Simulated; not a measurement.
# Ni2SrIn2, r2SCAN: a self-consistent calculation at fixed positions

Program: an electronic-structure code (development build), plane waves with its own PAW datasets. The cell is a known structure type with other elements put in, then strained and with its atoms displaced. It was generated, and needn't be a real material.

## Input

Lengths are in Å, energies in eV and positions fractional. Keys for the starting density, mixing and convergence are left out.

```yaml
crystal:
  lattice:
    - [-0.00996, 4.296809, -0.022592]
    - [4.406682, -0.00996, -0.004113]
    - [2.20333, 2.170716, -5.261584]
  atoms:
    - { symbol: Ni, position: [0.739609, 0.210675, 0.475058] }
    - { symbol: Ni, position: [0.277113, 0.739527, 0.507182] }
    - { symbol: Sr, position: [0.044378, 0.96404, 0.995873] }
    - { symbol: In, position: [0.442381, 0.349844, 0.220769] }
    - { symbol: In, position: [0.605608, 0.680586, 0.743439] }
kpoints:
  mp_grid: { grid: [5, 5, 4], shift: [0.5, 0.0, 0.0] }
magnetization:
  spin_polarized: false
scf:
  occupations: { method: fermi_dirac }
  lower_state_search: "off"
hamiltonian:
  pseudopotentials: { kind: paw }
  xc: r2scan
basis:
  ecutwfc: 500
```

## Result

- Free energy: -26468.3763 eV per cell, -5293.6753 eV per atom (its zero depends on the PAW datasets)
- Energy extrapolated to zero smearing: -26468.3146 eV per cell
- Valence electrons: 72
- k-points at the start of the run: 51
- Spin: not polarised

Electrons near each atom are the smooth valence density's integral over a sphere (radii in Å: Ni 1.38, Sr 1.40, In 1.40). The spheres may overlap, only waves up to 11 Å⁻¹ are summed, and the values aren't ionic charges.

| Atom | Electrons |
|---|---|
| Ni 1 | 17.81 |
| Ni 2 | 17.63 |
| Sr 3 | 8.10 |
| In 4 | 11.84 |
| In 5 | 11.96 |

Long-wave Fourier components of the smooth valence density, as its integral over the cell times exp(-iG·r), in electrons:

| h k l | d, Å | Re | Im |
|---|---|---|---|
| 0 0 1 | 5.248 | -23.6 | -1.45 |
| 0 1 1 | 4.066 | -16.7 | 0.05 |
| 0 1 0 | 4.060 | -0.70 | 2.74 |
| 1 0 1 | 3.991 | 2.34 | -1.14 |
| 1 0 0 | 3.962 | -13.8 | 0.94 |
| 1 -1 0 | 3.083 | -9.52 | 2.73 |
| 1 1 1 | 3.069 | -5.96 | -6.39 |
| 0 1 2 | 2.743 | 16.4 | 3.79 |
| 0 1 -1 | 2.737 | 15.4 | -1.53 |
| 1 0 2 | 2.727 | 6.66 | -0.61 |
| 1 0 -1 | 2.699 | 9.87 | -2.77 |
| 1 -1 1 | 2.666 | 22.7 | -6.06 |
| 1 1 2 | 2.660 | 28.5 | 4.98 |
| 1 -1 -1 | 2.651 | 35.5 | -9.90 |

This state isn't known to be the ground state.
